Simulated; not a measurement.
# Mo2S2Cu2F2, r2SCAN: a self-consistent calculation at fixed positions

Program: an electronic-structure code (development build), plane waves with its own PAW datasets. The cell is a known structure type with other elements put in, at an estimated volume. It was generated, and needn't be a real material.

## Input

Lengths are in Å, energies in eV and positions fractional. Keys for the starting density, mixing and convergence are left out.

```yaml
crystal:
  lattice:
    - [3.673357, 0.0, 0.0]
    - [0.0, 3.673357, 0.0]
    - [0.0, 0.0, 8.040342]
  atoms:
    - { symbol: Mo, position: [0.25, 0.25, 0.1677] }
    - { symbol: Mo, position: [0.75, 0.75, 0.8323] }
    - { symbol: S, position: [0.25, 0.25, 0.6648] }
    - { symbol: S, position: [0.75, 0.75, 0.3352] }
    - { symbol: Cu, position: [0.25, 0.75, 0.0] }
    - { symbol: Cu, position: [0.75, 0.25, 0.0] }
    - { symbol: F, position: [0.25, 0.75, 0.5] }
    - { symbol: F, position: [0.75, 0.25, 0.5] }
kpoints:
  mp_grid: { grid: [5, 5, 3], shift: [0.5, 0.5, 0.0] }
magnetization:
  spin_polarized: false
scf:
  occupations: { method: fermi_dirac }
  lower_state_search: "off"
hamiltonian:
  pseudopotentials: { kind: paw }
  xc: r2scan
basis:
  ecutwfc: 500
```

## Result

- Free energy: -26616.6333 eV per cell, -3327.0792 eV per atom (its zero depends on the PAW datasets)
- Energy extrapolated to zero smearing: -26616.5401 eV per cell
- Valence electrons: 92
- k-points at the start of the run: 12
- Spin: not polarised

Electrons near each atom are the smooth valence density's integral over a sphere (radii in Å: Mo 1.40, S 1.32, Cu 1.40, F 0.96). The spheres may overlap, only waves up to 11 Å⁻¹ are summed, and the values aren't ionic charges.

| Atom | Electrons |
|---|---|
| Mo 1 | 12.75 |
| Mo 2 | 12.75 |
| S 3 | 4.99 |
| S 4 | 4.99 |
| Cu 5 | 19.69 |
| Cu 6 | 19.69 |
| F 7 | 6.67 |
| F 8 | 6.67 |

Long-wave Fourier components of the smooth valence density, as its integral over the cell times exp(-iG·r), in electrons:

| h k l | d, Å | Re | Im |
|---|---|---|---|
| 0 0 1 | 8.040 | 30.0 | 0.00 |
| 0 0 2 | 4.020 | 31.2 | 0.00 |
| 0 1 1 | 3.341 | -9.46 | 0.00 |
| 0 1 -1 | 3.341 | 9.46 | 0.00 |
| 1 0 1 | 3.341 | -9.46 | 0.00 |
| 1 0 -1 | 3.341 | 9.46 | 0.00 |
| 0 1 2 | 2.712 | -15.5 | 0.00 |
| 0 1 -2 | 2.712 | 15.5 | 0.00 |
| 1 0 2 | 2.712 | -15.5 | 0.00 |
| 1 0 -2 | 2.712 | 15.5 | 0.00 |
| 0 0 3 | 2.680 | 7.59 | 0.00 |
| 1 1 0 | 2.598 | 20.5 | 0.00 |
| 1 -1 0 | 2.598 | -20.5 | 0.00 |
| 1 1 1 | 2.472 | 12.1 | 0.00 |

This state isn't known to be the ground state.
